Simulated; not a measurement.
# PdCl4K2, PBE: a self-consistent calculation at fixed positions

Program: an electronic-structure code (development build), plane waves with its own PAW datasets. The cell is a slab in vacuum. It was generated, and needn't be a real material.

## Input

Lengths are in Å, energies in eV and positions fractional. Keys for the starting density, mixing and convergence are left out.

```yaml
crystal:
  lattice:
    - [8.075319, 0.0, 0.0]
    - [-1.866438, 8.409318, 0.0]
    - [0.0, 0.0, 14.963052]
  atoms:
    - { symbol: Pd, position: [0.956216, 0.052664, 0.048231] }
    - { symbol: Cl, position: [0.182364, 0.272312, 0.045217] }
    - { symbol: Cl, position: [0.619871, 0.387579, 0.154584] }
    - { symbol: Cl, position: [0.725563, 0.823554, 0.040149] }
    - { symbol: Cl, position: [0.083389, 0.906742, 0.144846] }
    - { symbol: K, position: [0.47188, 0.051143, 0.045996] }
    - { symbol: K, position: [0.944259, 0.543627, 0.049612] }
kpoints:
  mp_grid: { grid: [3, 2, 1], shift: [0.0, 0.0, 0.0] }
magnetization:
  spin_polarized: false
scf:
  occupations: { method: fermi_dirac }
  lower_state_search: "off"
hamiltonian:
  pseudopotentials: { kind: paw }
  xc: pbe
basis:
  ecutwfc: 420
```

## Result

- Free energy: -14373.2347 eV per cell, -2053.3192 eV per atom (its zero depends on the PAW datasets)
- Energy extrapolated to zero smearing: -14373.1779 eV per cell
- Valence electrons: 64
- k-points at the start of the run: 4
- Spin: not polarised

Electrons near each atom are the smooth valence density's integral over a sphere (radii in Å: Pd 1.40, Cl 1.28, K 1.40). The spheres may overlap, only waves up to 11 Å⁻¹ are summed, and the values aren't ionic charges.

| Atom | Electrons |
|---|---|
| Pd 1 | 17.16 |
| Cl 2 | 6.19 |
| Cl 3 | 6.11 |
| Cl 4 | 6.18 |
| Cl 5 | 6.16 |
| K 6 | 7.78 |
| K 7 | 7.79 |

Long-wave Fourier components of the smooth valence density, as its integral over the cell times exp(-iG·r), in electrons:

| h k l | d, Å | Re | Im |
|---|---|---|---|
| 0 0 1 | 14.963 | 54.5 | -25.4 |
| 0 1 0 | 8.409 | 18.1 | -7.21 |
| 1 0 0 | 7.883 | 18.1 | 7.70 |
| 0 0 2 | 7.481 | 33.4 | -37.1 |
| 0 1 1 | 7.331 | 14.4 | -11.2 |
| 0 1 -1 | 7.331 | 20.0 | -1.24 |
| 1 0 1 | 6.975 | 19.8 | 0.92 |
| 1 0 -1 | 6.975 | 13.9 | 12.1 |
| 1 -1 0 | 6.497 | 14.6 | -3.67 |
| 1 -1 1 | 5.959 | 5.28 | -4.61 |
| 1 -1 -1 | 5.959 | 19.6 | 6.40 |
| 0 1 2 | 5.590 | 10.2 | -13.4 |
| 0 1 -2 | 5.590 | 18.4 | 5.25 |
| 1 0 2 | 5.427 | 17.5 | -6.05 |

This state isn't known to be the ground state.
